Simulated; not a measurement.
# O2HNa2, r2SCAN: a self-consistent calculation at fixed positions

Program: an electronic-structure code (development build), plane waves with its own PAW datasets. The cell is a crystal's, with a point defect. It was generated, and needn't be a real material.

## Input

Lengths are in Å, energies in eV and positions fractional. Keys for the starting density, mixing and convergence are left out.

```yaml
crystal:
  lattice:
    - [3.257242, -0.012535, -0.012396]
    - [-0.01291, 3.290415, 0.07698]
    - [1.22084, 0.122968, 5.489985]
  atoms:
    - { symbol: O, position: [0.170558, 0.230241, 0.235274] }
    - { symbol: O, position: [0.851405, 0.735659, 0.760791] }
    - { symbol: H, position: [0.069155, 0.258391, 0.389661] }
    - { symbol: Na, position: [0.317442, 0.247, 0.822178] }
    - { symbol: Na, position: [0.683722, 0.748181, 0.185344] }
kpoints:
  mp_grid: { grid: [6, 6, 4], shift: [0.0, 0.0, 0.0] }
magnetization:
  spin_polarized: true
scf:
  occupations: { method: tetrahedron }
hamiltonian:
  pseudopotentials: { kind: paw }
  xc: r2scan
basis:
  ecutwfc: 500
```

## Result

- Free energy: -4130.6121 eV per cell, -826.1224 eV per atom (its zero depends on the PAW datasets)
- Valence electrons: 31
- k-points at the start of the run: 76
- Spin: collinear
- Total spin moment of the cell: about 1.0 μB

Electrons near each atom are the smooth valence density's integral over a sphere (radii in Å: O 0.95, H 0.66, Na 1.40). The spheres may overlap, only waves up to 11 Å⁻¹ are summed, and the values aren't ionic charges. The spin moments are the program's own, from other spheres that don't overlap.

| Atom | Electrons | Spin moment, μB |
|---|---|---|
| O 1 | 5.97 | 0.01 |
| O 2 | 5.42 | 0.86 |
| H 3 | 1.36 | 0.00 |
| Na 4 | 8.49 | 0.00 |
| Na 5 | 8.50 | 0.00 |

Long-wave Fourier components of the smooth valence density, as the integral over the cell of the density times exp(-iG·r), in electrons:

| h k l | d, Å | Re | Im |
|---|---|---|---|
| 0 0 1 | 5.490 | 6.99 | -0.78 |
| 0 1 0 | 3.288 | 0.20 | -0.70 |
| 1 0 0 | 3.182 | 0.00 | -0.70 |
| 1 0 1 | 3.050 | 1.10 | -0.11 |
| 0 1 1 | 2.880 | 2.99 | -0.79 |
| 0 1 -1 | 2.764 | -2.77 | 0.71 |
| 0 0 2 | 2.745 | -17.0 | 0.64 |
| 1 0 -1 | 2.528 | -5.43 | -0.38 |
| 1 0 2 | 2.341 | 6.82 | 0.16 |
| 1 -1 0 | 2.307 | 16.8 | -0.75 |
| 1 1 0 | 2.267 | -16.7 | -0.72 |
| 1 1 1 | 2.246 | -13.0 | 0.42 |
| 1 -1 1 | 2.226 | 12.7 | -1.56 |
| 0 1 2 | 2.157 | 7.71 | -0.23 |

This state isn't known to be the ground state.
